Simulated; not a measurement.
# Tl6I2P2, a composed functional: a self-consistent calculation at fixed positions

Program: an electronic-structure code (development build), plane waves with its own PAW datasets. The cell is a known structure type with other elements put in, at an estimated volume. It was generated, and needn't be a real material.

## Input

Lengths are in Å, energies in eV and positions fractional. Keys for the starting density, mixing and convergence are left out.

```yaml
crystal:
  lattice:
    - [3.676531, 6.367937, 0.0]
    - [-3.676531, 6.367937, 0.0]
    - [0.0, 0.0, 6.543538]
  atoms:
    - { symbol: Tl, position: [0.16078, 0.16078, 0.25] }
    - { symbol: Tl, position: [0.83922, 0.32156, 0.75] }
    - { symbol: Tl, position: [0.67844, 0.16078, 0.25] }
    - { symbol: Tl, position: [0.83922, 0.83922, 0.75] }
    - { symbol: Tl, position: [0.16078, 0.67844, 0.25] }
    - { symbol: Tl, position: [0.32156, 0.83922, 0.75] }
    - { symbol: I, position: [0.66667, 0.66666, 0.25] }
    - { symbol: I, position: [0.33333, 0.33334, 0.75] }
    - { symbol: P, position: [0.0, 0.0, 0.0] }
    - { symbol: P, position: [0.0, 0.0, 0.5] }
kpoints:
  mp_grid: { grid: [2, 2, 2], shift: [0, 0, 0] }
magnetization:
  spin_polarized: false
scf:
  occupations: { method: cold, width: 0.015 }
hamiltonian:
  pseudopotentials: { kind: paw }
  xc: { exchange: pbe, correlation: pbe, exx: { coeff: 0.072 } }
basis:
  ecutwfc: 420
```

## Result

The hybrid ran on the mesh above. Its free energy and density were then corrected to a 3×3×3 mesh, by adding the change that a PBE run showed between the two meshes.

- Free energy: -85204.4003 eV per cell, -8520.4400 eV per atom (its zero depends on the PAW datasets)
- Valence electrons: 122
- k-points at the start of the run: 4
- Spin: not polarised

Electrons near each atom are the smooth valence density's integral over a sphere (radii in Å: Tl 1.40, I 1.40, P 1.39). The spheres may overlap, only waves up to 11 Å⁻¹ are summed, and the values aren't ionic charges.

| Atom | Electrons |
|---|---|
| Tl 1 | 11.30 |
| Tl 2 | 11.30 |
| Tl 3 | 11.30 |
| Tl 4 | 11.30 |
| Tl 5 | 11.30 |
| Tl 6 | 11.30 |
| I 7 | 15.06 |
| I 8 | 15.06 |
| P 9 | 4.71 |
| P 10 | 4.71 |

Long-wave Fourier components of the smooth valence density, as its integral over the cell times exp(-iG·r), in electrons:

| h k l | d, Å | Re | Im |
|---|---|---|---|
| 0 1 0 | 6.368 | 6.84 | 0.00 |
| 1 1 0 | 6.368 | 6.84 | 0.00 |
| 1 0 0 | 6.368 | 6.84 | 0.00 |
| 0 1 1 | 4.564 | 7.74 | 0.00 |
| 0 1 -1 | 4.564 | -7.74 | 0.00 |
| 1 1 1 | 4.564 | -7.74 | 0.00 |
| 1 1 -1 | 4.564 | 7.74 | 0.00 |
| 1 0 1 | 4.564 | 7.74 | 0.00 |
| 1 0 -1 | 4.564 | -7.74 | 0.00 |
| 1 2 0 | 3.676 | 12.6 | 0.00 |
| 1 -1 0 | 3.676 | 12.6 | 0.00 |
| 2 1 0 | 3.676 | 12.6 | 0.00 |
| 0 0 2 | 3.272 | -62.5 | 0.00 |
| 0 2 0 | 3.184 | -28.5 | 0.00 |

This state isn't known to be the ground state.
